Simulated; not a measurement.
# CeB8TaO3, PBE: a self-consistent calculation at fixed positions

Program: an electronic-structure code (development build), plane waves with its own PAW datasets. The cell is a stack of two films. It was generated, and needn't be a real material.

## Input

Lengths are in Å, energies in eV and positions fractional. Keys for the starting density, mixing and convergence are left out.

```yaml
crystal:
  lattice:
    - [3.824954, 0.011235, -0.026567]
    - [0.016252, 5.506969, -0.035051]
    - [-0.055638, -0.050742, 7.894813]
  atoms:
    - { symbol: Ce, position: [0.723852, 0.485303, 0.223502] }
    - { symbol: B, position: [0.245656, 0.796728, 0.363456] }
    - { symbol: B, position: [0.244619, 0.792988, 0.068809] }
    - { symbol: B, position: [0.249192, 0.127396, 0.06657] }
    - { symbol: B, position: [0.219679, 0.098548, 0.343379] }
    - { symbol: B, position: [0.889612, 0.979041, 0.225479] }
    - { symbol: B, position: [0.469739, 0.932082, 0.200671] }
    - { symbol: B, position: [0.221609, 0.711607, 0.750456] }
    - { symbol: B, position: [0.190354, 0.212044, 0.894913] }
    - { symbol: Ta, position: [0.637887, 0.205468, 0.592915] }
    - { symbol: O, position: [0.657476, 0.965107, 0.811472] }
    - { symbol: O, position: [0.70448, 0.744691, 0.600466] }
    - { symbol: O, position: [0.634692, 0.461795, 0.822678] }
kpoints:
  mp_grid: { grid: [5, 3, 3], shift: [0.0, 0.0, 0.5] }
magnetization:
  spin_polarized: false
scf:
  occupations: { method: fermi_dirac }
  lower_state_search: "off"
hamiltonian:
  pseudopotentials: { kind: paw }
  xc: pbe
basis:
  ecutwfc: 420
```

## Result

- Free energy: -19439.4765 eV per cell, -1495.3443 eV per atom (its zero depends on the PAW datasets)
- Energy extrapolated to zero smearing: -19439.3282 eV per cell
- Valence electrons: 67
- k-points at the start of the run: 23
- Spin: not polarised

Electrons near each atom are the smooth valence density's integral over a sphere (radii in Å: Ce 1.40, B 1.15, Ta 1.40, O 0.95). The spheres may overlap, only waves up to 11 Å⁻¹ are summed, and the values aren't ionic charges.

| Atom | Electrons |
|---|---|
| Ce 1 | 9.31 |
| B 2 | 2.87 |
| B 3 | 2.91 |
| B 4 | 3.38 |
| B 5 | 3.22 |
| B 6 | 3.18 |
| B 7 | 3.92 |
| B 8 | 1.87 |
| B 9 | 2.56 |
| Ta 10 | 10.62 |
| O 11 | 5.40 |
| O 12 | 5.32 |
| O 13 | 5.40 |

Long-wave Fourier components of the smooth valence density, as its integral over the cell times exp(-iG·r), in electrons:

| h k l | d, Å | Re | Im |
|---|---|---|---|
| 0 0 1 | 7.894 | -2.82 | 2.69 |
| 0 1 0 | 5.507 | 3.44 | -2.38 |
| 0 1 -1 | 4.543 | -4.03 | -0.57 |
| 0 1 1 | 4.489 | 0.66 | 3.40 |
| 0 0 2 | 3.947 | -11.3 | -6.11 |
| 1 0 0 | 3.825 | -12.8 | 15.3 |
| 1 0 -1 | 3.461 | 10.7 | 0.66 |
| 1 0 1 | 3.423 | -5.75 | -13.4 |
| 0 1 -2 | 3.228 | 3.54 | -1.97 |
| 0 1 2 | 3.189 | 2.99 | -3.74 |
| 1 1 0 | 3.150 | 1.89 | -3.01 |
| 1 -1 0 | 3.133 | -1.56 | -7.76 |
| 1 1 -1 | 2.945 | 8.25 | -3.41 |
| 1 -1 -1 | 2.916 | 6.79 | 0.76 |

This state isn't known to be the ground state.
